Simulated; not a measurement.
# Tb3InNNa3SO4F, a composed functional: a self-consistent calculation at fixed positions

Program: an electronic-structure code (development build), plane waves with its own PAW datasets. The cell is a stack of two films. It was generated, and needn't be a real material.

## Input

Lengths are in Å, energies in eV and positions fractional. Keys for the starting density, mixing and convergence are left out.

```yaml
crystal:
  lattice:
    - [6.785929, -0.045522, 0.043982]
    - [-0.077108, -4.969165, -0.045633]
    - [0.048497, 0.069532, 7.62052]
  atoms:
    - { symbol: Tb, position: [0.342108, 0.555743, 0.104034] }
    - { symbol: Tb, position: [0.860703, 0.53791, 0.101253] }
    - { symbol: Tb, position: [0.619442, 0.078667, 0.37176] }
    - { symbol: In, position: [0.124244, 0.045826, 0.336567] }
    - { symbol: "N", position: [0.641545, 0.566934, 0.388084] }
    - { symbol: Na, position: [0.668277, 0.056283, 0.947841] }
    - { symbol: Na, position: [0.160036, 0.057248, 0.935209] }
    - { symbol: Na, position: [0.928949, 0.513865, 0.70324] }
    - { symbol: S, position: [0.934464, 0.094879, 0.716457] }
    - { symbol: O, position: [0.709366, 0.866067, 0.697254] }
    - { symbol: O, position: [0.904281, 0.24513, 0.860862] }
    - { symbol: O, position: [0.911615, 0.230856, 0.533421] }
    - { symbol: O, position: [0.053657, 0.874289, 0.689318] }
    - { symbol: F, position: [0.384779, 0.546672, 0.661532] }
kpoints:
  mp_grid: { grid: [3, 4, 3], shift: [0.0, 0.0, 0.0] }
magnetization:
  spin_polarized: false
scf:
  occupations: { method: fermi_dirac }
  lower_state_search: standard
hamiltonian:
  pseudopotentials: { kind: paw }
  xc: { exchange: r2scan, correlation: pbe }
basis:
  ecutwfc: 500
```

## Result

- Free energy: -44292.6195 eV per cell, -3163.7585 eV per atom (its zero depends on the PAW datasets)
- Energy extrapolated to zero smearing: -44292.4188 eV per cell
- Valence electrons: 139
- k-points at the start of the run: 19
- Spin: not polarised

Electrons near each atom are the smooth valence density's integral over a sphere (radii in Å: Tb 1.40, In 1.40, N 1.02, Na 1.40, S 1.32, O 0.95, F 0.96). The spheres may overlap, only waves up to 11 Å⁻¹ are summed, and the values aren't ionic charges.

| Atom | Electrons |
|---|---|
| Tb 1 | 16.75 |
| Tb 2 | 16.88 |
| Tb 3 | 16.67 |
| In 4 | 11.42 |
| N 5 | 4.53 |
| Na 6 | 8.86 |
| Na 7 | 8.73 |
| Na 8 | 9.77 |
| S 9 | 10.22 |
| O 10 | 5.60 |
| O 11 | 6.33 |
| O 12 | 5.93 |
| O 13 | 6.13 |
| F 14 | 6.62 |

Long-wave Fourier components of the smooth valence density, as its integral over the cell times exp(-iG·r), in electrons:

| h k l | d, Å | Re | Im |
|---|---|---|---|
| 0 0 1 | 7.619 | 8.23 | -5.22 |
| 1 0 0 | 6.785 | 14.8 | 17.0 |
| 1 0 1 | 5.099 | 0.05 | 9.84 |
| 1 0 -1 | 5.036 | 8.63 | -24.5 |
| 0 1 0 | 4.969 | 2.18 | -7.25 |
| 0 1 -1 | 4.197 | -15.3 | 0.06 |
| 0 1 1 | 4.128 | -18.5 | 9.00 |
| 1 -1 0 | 4.026 | -5.30 | 11.7 |
| 1 1 0 | 3.993 | 9.66 | -2.91 |
| 0 0 2 | 3.809 | -1.87 | -6.02 |
| 1 -1 1 | 3.593 | -10.6 | 1.56 |
| 1 1 -1 | 3.547 | -3.78 | -5.03 |
| 1 -1 -1 | 3.527 | 6.87 | -4.19 |
| 1 1 1 | 3.526 | -1.95 | 0.57 |

This state isn't known to be the ground state.
